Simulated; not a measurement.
# Li4Ga4S8, r2SCAN: a self-consistent calculation at fixed positions

Program: an electronic-structure code (development build), plane waves with its own PAW datasets. The cell is a known structure type with other elements put in, then strained and with its atoms displaced. It was generated, and needn't be a real material.

## Input

Lengths are in Å, energies in eV and positions fractional. Keys for the starting density, mixing and convergence are left out.

```yaml
crystal:
  lattice:
    - [6.276594, -0.039621, -0.070092]
    - [-0.042148, 6.665738, 0.035958]
    - [-0.087155, 0.04203, 7.780898]
  atoms:
    - { symbol: Li, position: [0.567036, 0.123904, 0.375659] }
    - { symbol: Li, position: [0.580552, 0.570263, 0.111251] }
    - { symbol: Li, position: [0.005301, 0.913959, 0.614827] }
    - { symbol: Li, position: [0.1209, 0.376475, 0.894315] }
    - { symbol: Ga, position: [0.120305, 0.372324, 0.386058] }
    - { symbol: Ga, position: [0.078927, 0.873121, 0.123914] }
    - { symbol: Ga, position: [0.539265, 0.560795, 0.611859] }
    - { symbol: Ga, position: [0.530348, 0.069128, 0.873273] }
    - { symbol: S, position: [0.150463, 0.562576, 0.11144] }
    - { symbol: S, position: [0.129343, 0.029776, 0.412278] }
    - { symbol: S, position: [0.650308, 0.40924, 0.861984] }
    - { symbol: S, position: [0.667223, 0.897534, 0.638199] }
    - { symbol: S, position: [0.663074, 0.403079, 0.347092] }
    - { symbol: S, position: [0.636136, 0.910583, 0.119989] }
    - { symbol: S, position: [0.189612, 0.555326, 0.657896] }
    - { symbol: S, position: [0.195394, 0.100119, 0.871786] }
kpoints:
  mp_grid: { grid: [3, 3, 3], shift: [0.5, 0.5, 0.5] }
magnetization:
  spin_polarized: false
scf:
  occupations: { method: fermi_dirac, width: 0.0465 }
  lower_state_search: "off"
hamiltonian:
  pseudopotentials: { kind: paw }
  xc: r2scan
basis:
  ecutwfc: 500
```

## Result

- Free energy: -23241.5183 eV per cell, -1452.5949 eV per atom (its zero depends on the PAW datasets)
- Energy extrapolated to zero smearing: -23241.5183 eV per cell
- Valence electrons: 112
- k-points at the start of the run: 14
- Spin: not polarised

Electrons near each atom are the smooth valence density's integral over a sphere (radii in Å: Li 1.40, Ga 1.40, S 1.32). The spheres may overlap, only waves up to 11 Å⁻¹ are summed, and the values aren't ionic charges.

| Atom | Electrons |
|---|---|
| Li 1 | 3.20 |
| Li 2 | 3.19 |
| Li 3 | 3.55 |
| Li 4 | 3.80 |
| Ga 5 | 11.77 |
| Ga 6 | 11.91 |
| Ga 7 | 12.15 |
| Ga 8 | 12.38 |
| S 9 | 5.45 |
| S 10 | 5.39 |
| S 11 | 5.40 |
| S 12 | 5.41 |
| S 13 | 5.37 |
| S 14 | 5.32 |
| S 15 | 5.37 |
| S 16 | 5.52 |

Long-wave Fourier components of the smooth valence density, as the integral over the cell of the density times exp(-iG·r), in electrons:

| h k l | d, Å | Re | Im |
|---|---|---|---|
| 0 0 1 | 7.779 | 0.15 | 2.12 |
| 0 1 0 | 6.665 | -0.76 | -1.95 |
| 1 0 0 | 6.275 | -5.79 | -8.29 |
| 0 1 1 | 5.088 | 19.7 | 4.52 |
| 0 1 -1 | 5.035 | 16.9 | 3.79 |
| 1 0 -1 | 4.938 | 6.42 | 21.4 |
| 1 0 1 | 4.832 | -7.63 | -21.7 |
| 1 -1 0 | 4.598 | 5.38 | -0.15 |
| 1 1 0 | 4.541 | -0.41 | 4.27 |
| 1 -1 -1 | 3.999 | -11.1 | -14.6 |
| 1 1 -1 | 3.937 | -2.98 | 11.3 |
| 1 -1 1 | 3.918 | -14.4 | -13.4 |
| 1 1 1 | 3.906 | -1.76 | 5.54 |
| 0 0 2 | 3.890 | 2.57 | -0.18 |

This state isn't known to be the ground state.
